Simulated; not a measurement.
# F5TlRb3, PBE: a self-consistent calculation at fixed positions

Program: an electronic-structure code (development build), plane waves with its own PAW datasets. The cell is a crystal's, with a point defect. It was generated, and needn't be a real material.

## Input

Lengths are in Å, energies in eV and positions fractional. Keys for the starting density, mixing and convergence are left out.

```yaml
crystal:
  lattice:
    - [-0.008326, 6.657957, 0.002497]
    - [6.645524, -0.008326, 0.001479]
    - [3.317549, 3.323043, -4.703746]
  atoms:
    - { symbol: F, position: [0.023106, 0.304848, 0.964602] }
    - { symbol: F, position: [0.280355, 0.030283, 0.014876] }
    - { symbol: F, position: [0.706599, 0.00657, 0.975668] }
    - { symbol: Tl, position: [0.999309, 0.992706, 0.033424] }
    - { symbol: F, position: [0.177852, 0.18973, 0.603377] }
    - { symbol: F, position: [0.800109, 0.779332, 0.443671] }
    - { symbol: Rb, position: [0.48121, 0.491233, 0.010001] }
    - { symbol: Rb, position: [0.740952, 0.250677, 0.479225] }
    - { symbol: Rb, position: [0.209756, 0.682077, 0.567514] }
kpoints:
  mp_grid: { grid: [4, 4, 4], shift: [0.0, 0.5, 0.5] }
magnetization:
  spin_polarized: false
scf:
  occupations: { method: fermi_dirac }
  lower_state_search: "off"
hamiltonian:
  pseudopotentials: { kind: paw }
  xc: pbe
basis:
  ecutwfc: 420
```

## Result

- Free energy: -25289.0676 eV per cell, -2809.8964 eV per atom (its zero depends on the PAW datasets)
- Energy extrapolated to zero smearing: -25289.0281 eV per cell
- Valence electrons: 75
- k-points at the start of the run: 32
- Spin: not polarised

Electrons near each atom are the smooth valence density's integral over a sphere (radii in Å: F 0.96, Tl 1.40, Rb 1.40). The spheres may overlap, only waves up to 11 Å⁻¹ are summed, and the values aren't ionic charges.

| Atom | Electrons |
|---|---|
| F 1 | 6.86 |
| F 2 | 6.83 |
| F 3 | 6.68 |
| Tl 4 | 12.36 |
| F 5 | 6.72 |
| F 6 | 6.76 |
| Rb 7 | 7.45 |
| Rb 8 | 7.46 |
| Rb 9 | 7.54 |

Long-wave Fourier components of the smooth valence density, as its integral over the cell times exp(-iG·r), in electrons:

| h k l | d, Å | Re | Im |
|---|---|---|---|
| 1 0 0 | 5.437 | 13.4 | -1.28 |
| 1 0 1 | 5.433 | 9.30 | -2.27 |
| 0 1 0 | 5.430 | 15.4 | -7.81 |
| 0 1 1 | 5.427 | 17.7 | -9.40 |
| 1 -1 0 | 4.709 | 13.0 | 6.31 |
| 0 0 1 | 4.706 | 11.7 | 2.84 |
| 1 1 1 | 4.698 | 9.11 | -9.11 |
| 1 -1 -1 | 3.329 | 11.6 | 7.28 |
| 2 0 1 | 3.329 | 29.0 | -0.76 |
| 1 -1 1 | 3.328 | 4.38 | 2.94 |
| 1 1 0 | 3.326 | 5.23 | -1.88 |
| 1 1 2 | 3.323 | 3.62 | -6.01 |
| 0 2 1 | 3.323 | 38.6 | 2.93 |
| 2 -1 0 | 2.841 | -2.25 | 2.64 |

This state isn't known to be the ground state.
